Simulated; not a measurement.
# NiO, PBE: a self-consistent calculation at fixed positions

Program: an electronic-structure code (development build), plane waves with its own PAW datasets. The cell is strained, with displaced atoms. It was generated, and needn't be a real material.

## Input

Lengths are in Å, energies in eV and positions fractional. Keys for the starting density, mixing and convergence are left out.

```yaml
crystal:
  lattice:
    - [0.041193, 2.012612, 2.04619]
    - [2.037456, -0.038152, 2.125534]
    - [1.973668, 2.028169, 0.025636]
  atoms:
    - { symbol: Ni, position: [0.990957, 0.997312, 0.982551] }
    - { symbol: O, position: [0.444032, 0.497502, 0.572916] }
kpoints:
  mp_grid: { grid: [8, 7, 8], shift: [0.5, 0.0, 0.0] }
magnetization:
  spin_polarized: false
scf:
  occupations: { method: fermi_dirac }
  lower_state_search: "off"
hamiltonian:
  pseudopotentials: { kind: paw }
  xc: pbe
basis:
  ecutwfc: 420
```

## Result

- Free energy: -6405.3039 eV per cell, -3202.6519 eV per atom (its zero depends on the PAW datasets)
- Energy extrapolated to zero smearing: -6405.2701 eV per cell
- Valence electrons: 24
- k-points at the start of the run: 224
- Spin: not polarised

Electrons near each atom are the smooth valence density's integral over a sphere (radii in Å: Ni 1.38, O 0.95). The spheres may overlap, only waves up to 11 Å⁻¹ are summed, and the values aren't ionic charges.

| Atom | Electrons |
|---|---|
| Ni 1 | 18.24 |
| O 2 | 5.74 |

Long-wave Fourier components of the smooth valence density, as its integral over the cell times exp(-iG·r), in electrons:

| h k l | d, Å | Re | Im |
|---|---|---|---|
| 0 1 0 | 2.415 | 8.34 | 0.15 |
| 1 1 1 | 2.357 | 8.05 | 2.51 |
| 0 0 1 | 2.315 | 8.45 | 2.88 |
| 1 0 0 | 2.294 | 8.32 | -0.57 |
| 1 1 0 | 2.070 | 13.7 | 1.91 |
| 1 0 1 | 2.039 | 13.6 | 1.45 |
| 0 1 1 | 1.983 | 13.1 | 0.07 |
| 0 1 -1 | 1.472 | 9.18 | 0.07 |
| 1 2 1 | 1.470 | 9.27 | 1.40 |
| 2 1 1 | 1.434 | 8.78 | 2.18 |
| 1 -1 0 | 1.429 | 8.94 | 0.83 |
| 1 1 2 | 1.414 | 8.32 | 1.30 |
| 1 0 -1 | 1.397 | 8.19 | 0.71 |
| 1 2 0 | 1.271 | 5.10 | 0.14 |

This state isn't known to be the ground state.
